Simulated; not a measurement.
# K4O6Pb4, PBE: a self-consistent calculation at fixed positions

Program: an electronic-structure code (development build), plane waves with its own PAW datasets. The cell is a slab in vacuum. It was generated, and needn't be a real material.

## Input

Lengths are in Å, energies in eV and positions fractional. Keys for the starting density, mixing and convergence are left out.

```yaml
crystal:
  lattice:
    - [7.305415, 0.0, 0.0]
    - [-2.427872, -6.888672, 0.0]
    - [0.0, 0.0, 17.641506]
  atoms:
    - { symbol: K, position: [0.173374, 0.844936, 0.131711] }
    - { symbol: K, position: [0.982747, 0.085978, 0.272395] }
    - { symbol: K, position: [0.720386, 0.289068, 0.131229] }
    - { symbol: K, position: [0.366774, 0.553553, 0.295579] }
    - { symbol: O, position: [0.572684, 0.932685, 0.226721] }
    - { symbol: O, position: [0.043944, 0.471649, 0.187969] }
    - { symbol: O, position: [0.160021, 0.861197, 0.295929] }
    - { symbol: O, position: [0.92484, 0.05033, 0.106875] }
    - { symbol: O, position: [0.36227, 0.256104, 0.205723] }
    - { symbol: O, position: [0.522859, 0.908504, 0.028797] }
    - { symbol: Pb, position: [0.468448, 0.111057, 0.28935] }
    - { symbol: Pb, position: [0.189659, 0.306667, 0.116644] }
    - { symbol: Pb, position: [0.667966, 0.834208, 0.129373] }
    - { symbol: Pb, position: [0.908852, 0.605626, 0.296158] }
kpoints:
  mp_grid: { grid: [3, 3, 1], shift: [0.0, 0.0, 0.0] }
magnetization:
  spin_polarized: false
scf:
  occupations: { method: fermi_dirac }
  lower_state_search: "off"
hamiltonian:
  pseudopotentials: { kind: paw }
  xc: pbe
basis:
  ecutwfc: 420
```

## Result

- Free energy: -57179.0260 eV per cell, -4084.2161 eV per atom (its zero depends on the PAW datasets)
- Energy extrapolated to zero smearing: -57178.9652 eV per cell
- Valence electrons: 128
- k-points at the start of the run: 5
- Spin: not polarised

Electrons near each atom are the smooth valence density's integral over a sphere (radii in Å: K 1.40, O 0.95, Pb 1.40). The spheres may overlap, only waves up to 11 Å⁻¹ are summed, and the values aren't ionic charges.

| Atom | Electrons |
|---|---|
| K 1 | 7.85 |
| K 2 | 7.91 |
| K 3 | 7.89 |
| K 4 | 7.84 |
| O 5 | 5.70 |
| O 6 | 5.54 |
| O 7 | 5.58 |
| O 8 | 5.65 |
| O 9 | 5.67 |
| O 10 | 5.39 |
| Pb 11 | 12.19 |
| Pb 12 | 12.09 |
| Pb 13 | 12.23 |
| Pb 14 | 11.97 |

Long-wave Fourier components of the smooth valence density, as its integral over the cell times exp(-iG·r), in electrons:

| h k l | d, Å | Re | Im |
|---|---|---|---|
| 0 0 1 | 17.642 | 34.4 | -103 |
| 0 0 2 | 8.821 | -50.4 | -35.6 |
| 1 0 0 | 6.890 | 0.49 | -5.57 |
| 0 1 0 | 6.889 | 17.2 | -2.24 |
| 1 0 1 | 6.418 | -7.37 | -0.25 |
| 1 0 -1 | 6.418 | 4.88 | 5.21 |
| 0 1 1 | 6.417 | 7.84 | -13.8 |
| 0 1 -1 | 6.417 | 14.0 | 6.94 |
| 1 -1 0 | 5.962 | -4.56 | 5.24 |
| 0 0 3 | 5.880 | -7.12 | 8.77 |
| 1 -1 1 | 5.648 | 1.06 | 21.6 |
| 1 -1 -1 | 5.648 | 4.43 | 14.4 |
| 1 0 2 | 5.430 | 0.07 | 3.58 |
| 1 0 -2 | 5.430 | -6.43 | 9.74 |

This state isn't known to be the ground state.
